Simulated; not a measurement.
# Zn, a composed functional: a self-consistent calculation at fixed positions

Program: an electronic-structure code (development build), plane waves with its own PAW datasets. The cell is a known structure type with other elements put in, at an estimated volume. It was generated, and needn't be a real material.

## Input

Lengths are in Å, energies in eV and positions fractional. Keys for the starting density, mixing and convergence are left out.

```yaml
crystal:
  lattice:
    - [-1.524418, 1.524418, 1.524418]
    - [1.524418, -1.524418, 1.524418]
    - [1.524418, 1.524418, -1.524418]
  atoms:
    - { symbol: Zn, position: [0.0, 0.0, 0.0] }
kpoints:
  mp_grid: { grid: [5, 5, 5], shift: [0, 0, 0] }
magnetization:
  spin_polarized: false
scf:
  occupations: { method: fermi_dirac, width: 0.0738 }
hamiltonian:
  pseudopotentials: { kind: paw }
  xc: { exchange: pbesol, correlation: pbesol, exx: { coeff: 0.328 } }
basis:
  ecutwfc: 420
```

## Result

The hybrid ran on the mesh above. Its free energy and density were then corrected to a 8×8×8 mesh, by adding the change that a PBEsol run showed between the two meshes.

- Free energy: -3295.0580 eV per cell, -3295.0580 eV per atom (its zero depends on the PAW datasets)
- Valence electrons: 12
- k-points at the start of the run: 10
- Spin: not polarised

Electrons near each atom are the smooth valence density's integral over a sphere (radii in Å: Zn 1.40). The spheres may overlap, only waves up to 11 Å⁻¹ are summed, and the values aren't ionic charges.

| Atom | Electrons |
|---|---|
| Zn 1 | 11.41 |

Long-wave Fourier components of the smooth valence density, as its integral over the cell times exp(-iG·r), in electrons:

| h k l | d, Å | Re | Im |
|---|---|---|---|
| 0 0 1 | 2.156 | 6.78 | 0.00 |
| 0 1 0 | 2.156 | 6.78 | 0.00 |
| 0 1 -1 | 2.156 | 6.78 | 0.00 |
| 1 0 0 | 2.156 | 6.78 | 0.00 |
| 1 0 -1 | 2.156 | 6.78 | 0.00 |
| 1 -1 0 | 2.156 | 6.78 | 0.00 |
| 1 1 -1 | 1.524 | 4.99 | 0.00 |
| 1 -1 1 | 1.524 | 4.99 | 0.00 |
| 1 -1 -1 | 1.524 | 4.99 | 0.00 |
| 0 1 1 | 1.245 | 3.88 | 0.00 |
| 0 1 -2 | 1.245 | 3.88 | 0.00 |
| 0 2 -1 | 1.245 | 3.88 | 0.00 |
| 1 0 1 | 1.245 | 3.88 | 0.00 |
| 1 0 -2 | 1.245 | 3.88 | 0.00 |

A later search on this cell and these settings reached a state 32 meV per atom lower, so the state above isn't the ground state.
